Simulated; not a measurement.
# BaMoP2O8, a composed functional: a self-consistent calculation at fixed positions

Program: an electronic-structure code (development build), plane waves with its own PAW datasets. The cell is a slab in vacuum. It was generated, and needn't be a real material.

## Input

Lengths are in Å, energies in eV and positions fractional. Keys for the starting density, mixing and convergence are left out.

```yaml
crystal:
  lattice:
    - [4.781417, 0.0, 0.0]
    - [-1.968671, 4.249721, 0.0]
    - [0.0, 0.0, 20.922496]
  atoms:
    - { symbol: Ba, position: [0.024628, 0.944655, 0.142957] }
    - { symbol: Mo, position: [0.058295, 0.874706, 0.333282] }
    - { symbol: P, position: [0.640242, 0.352385, 0.032696] }
    - { symbol: P, position: [0.424233, 0.534638, 0.256236] }
    - { symbol: O, position: [0.759298, 0.694109, 0.024513] }
    - { symbol: O, position: [0.761984, 0.648513, 0.261601] }
    - { symbol: O, position: [0.275435, 0.182421, 0.26032] }
    - { symbol: O, position: [0.300206, 0.233387, 0.023268] }
    - { symbol: O, position: [0.824593, 0.081438, 0.355771] }
    - { symbol: O, position: [0.282955, 0.638244, 0.309965] }
    - { symbol: O, position: [0.715792, 0.270861, 0.09768] }
    - { symbol: O, position: [0.352495, 0.602893, 0.188211] }
kpoints:
  mp_grid: { grid: [4, 4, 1], shift: [0.0, 0.0, 0.0] }
magnetization:
  spin_polarized: false
scf:
  occupations: { method: cold, width: 0.0251 }
  lower_state_search: "off"
hamiltonian:
  pseudopotentials: { kind: paw }
  xc: { exchange: { rpw86: 0.46, b88: 0.54 }, correlation: pbesol }
basis:
  ecutwfc: 420
```

## Result

- Free energy: -17099.3217 eV per cell, -1424.9435 eV per atom (its zero depends on the PAW datasets)
- Energy extrapolated to zero smearing: -17099.3215 eV per cell
- Valence electrons: 82
- k-points at the start of the run: 10
- Spin: not polarised

Electrons near each atom are the smooth valence density's integral over a sphere (radii in Å: Ba 1.40, Mo 1.40, P 1.39, O 0.95). The spheres may overlap, only waves up to 11 Å⁻¹ are summed, and the values aren't ionic charges.

| Atom | Electrons |
|---|---|
| Ba 1 | 7.32 |
| Mo 2 | 13.10 |
| P 3 | 9.03 |
| P 4 | 10.63 |
| O 5 | 5.87 |
| O 6 | 6.01 |
| O 7 | 5.99 |
| O 8 | 5.83 |
| O 9 | 5.58 |
| O 10 | 6.03 |
| O 11 | 5.88 |
| O 12 | 5.88 |

Long-wave Fourier components of the smooth valence density, as its integral over the cell times exp(-iG·r), in electrons:

| h k l | d, Å | Re | Im |
|---|---|---|---|
| 0 0 1 | 20.922 | 16.1 | -58.3 |
| 0 0 2 | 10.461 | -17.2 | -0.61 |
| 0 0 3 | 6.974 | 25.0 | 1.39 |
| 0 0 4 | 5.231 | 5.15 | -24.8 |
| 1 0 0 | 4.338 | 6.04 | -2.91 |
| 0 1 0 | 4.250 | 2.13 | 5.96 |
| 1 0 1 | 4.248 | -13.6 | -1.33 |
| 1 0 -1 | 4.248 | -0.82 | 11.2 |
| 0 0 5 | 4.184 | -5.54 | 0.22 |
| 0 1 1 | 4.165 | 2.01 | -9.59 |
| 0 1 -1 | 4.165 | -15.2 | -5.26 |
| 1 0 2 | 4.008 | 0.29 | 20.4 |
| 1 0 -2 | 4.008 | -7.51 | 3.83 |
| 1 -1 0 | 3.987 | 19.4 | -9.69 |

This state isn't known to be the ground state.
